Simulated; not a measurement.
# Tl3Sn3Mg3, a composed functional: a self-consistent calculation at fixed positions

Program: an electronic-structure code (development build), plane waves with its own PAW datasets. The cell is a known structure type with other elements put in, at an estimated volume, with no exact symmetry. It was generated, and needn't be a real material.

## Input

Lengths are in Å, energies in eV and positions fractional. Keys for the starting density, mixing and convergence are left out.

```yaml
crystal:
  lattice:
    - [3.48284185, 6.52504575, -0.22730604]
    - [-3.98434335, 6.81458804, -0.12138772]
    - [-0.06489856, -0.12335306, 4.69496244]
  atoms:
    - { symbol: Tl, position: [0.362002, 0.308463, 0.521062] }
    - { symbol: Tl, position: [0.653593, 0.674309, 0.492224] }
    - { symbol: Sn, position: [0.563549, 0.459685, 0.963318] }
    - { symbol: Sn, position: [0.418987, 0.975938, 0.014308] }
    - { symbol: Sn, position: [0.981487, 0.570844, 0.030944] }
    - { symbol: Tl, position: [0.007475, 0.988781, 0.00433] }
    - { symbol: Mg, position: [0.191885, 0.776806, 0.476239] }
    - { symbol: Mg, position: [0.761132, 0.981293, 0.494747] }
    - { symbol: Mg, position: [0.002876, 0.233765, 0.501416] }
kpoints:
  mp_grid: { grid: [3, 3, 4], shift: [0.0, 0.5, 0.5] }
magnetization:
  spin_polarized: false
scf:
  occupations: { method: fermi_dirac }
  lower_state_search: "off"
hamiltonian:
  pseudopotentials: { kind: paw }
  xc: { exchange: { b88: 0.81, slater: 0.19 }, correlation: pbe }
basis:
  ecutwfc: 420
```

## Result

- Free energy: -57974.8286 eV per cell, -6441.6476 eV per atom (its zero depends on the PAW datasets)
- Energy extrapolated to zero smearing: -57974.7501 eV per cell
- Valence electrons: 111
- k-points at the start of the run: 18
- Spin: not polarised

Electrons near each atom are the smooth valence density's integral over a sphere (radii in Å: Tl 1.40, Sn 1.40, Mg 1.40). The spheres may overlap, only waves up to 11 Å⁻¹ are summed, and the values aren't ionic charges.

| Atom | Electrons |
|---|---|
| Tl 1 | 11.34 |
| Tl 2 | 11.40 |
| Sn 3 | 12.10 |
| Sn 4 | 12.14 |
| Sn 5 | 12.08 |
| Tl 6 | 11.46 |
| Mg 7 | 8.96 |
| Mg 8 | 8.94 |
| Mg 9 | 8.81 |

Long-wave Fourier components of the smooth valence density, as its integral over the cell times exp(-iG·r), in electrons:

| h k l | d, Å | Re | Im |
|---|---|---|---|
| 0 1 0 | 6.724 | 2.66 | 5.34 |
| 1 1 0 | 6.648 | 0.64 | -3.30 |
| 1 0 0 | 6.294 | 0.71 | 0.75 |
| 0 0 1 | 4.689 | -2.55 | -1.49 |
| 1 2 0 | 3.945 | 7.49 | 0.89 |
| 1 1 -1 | 3.933 | 2.17 | -8.57 |
| 1 0 -1 | 3.857 | 0.99 | 2.93 |
| 0 1 1 | 3.847 | 1.79 | 1.13 |
| 0 1 -1 | 3.845 | -6.62 | 5.56 |
| 1 1 1 | 3.737 | 1.07 | -2.48 |
| 1 -1 0 | 3.724 | 11.0 | -5.70 |
| 2 1 0 | 3.685 | 8.14 | 0.79 |
| 1 0 1 | 3.670 | -0.69 | -5.45 |
| 0 2 0 | 3.362 | 12.4 | 2.71 |

This state isn't known to be the ground state.
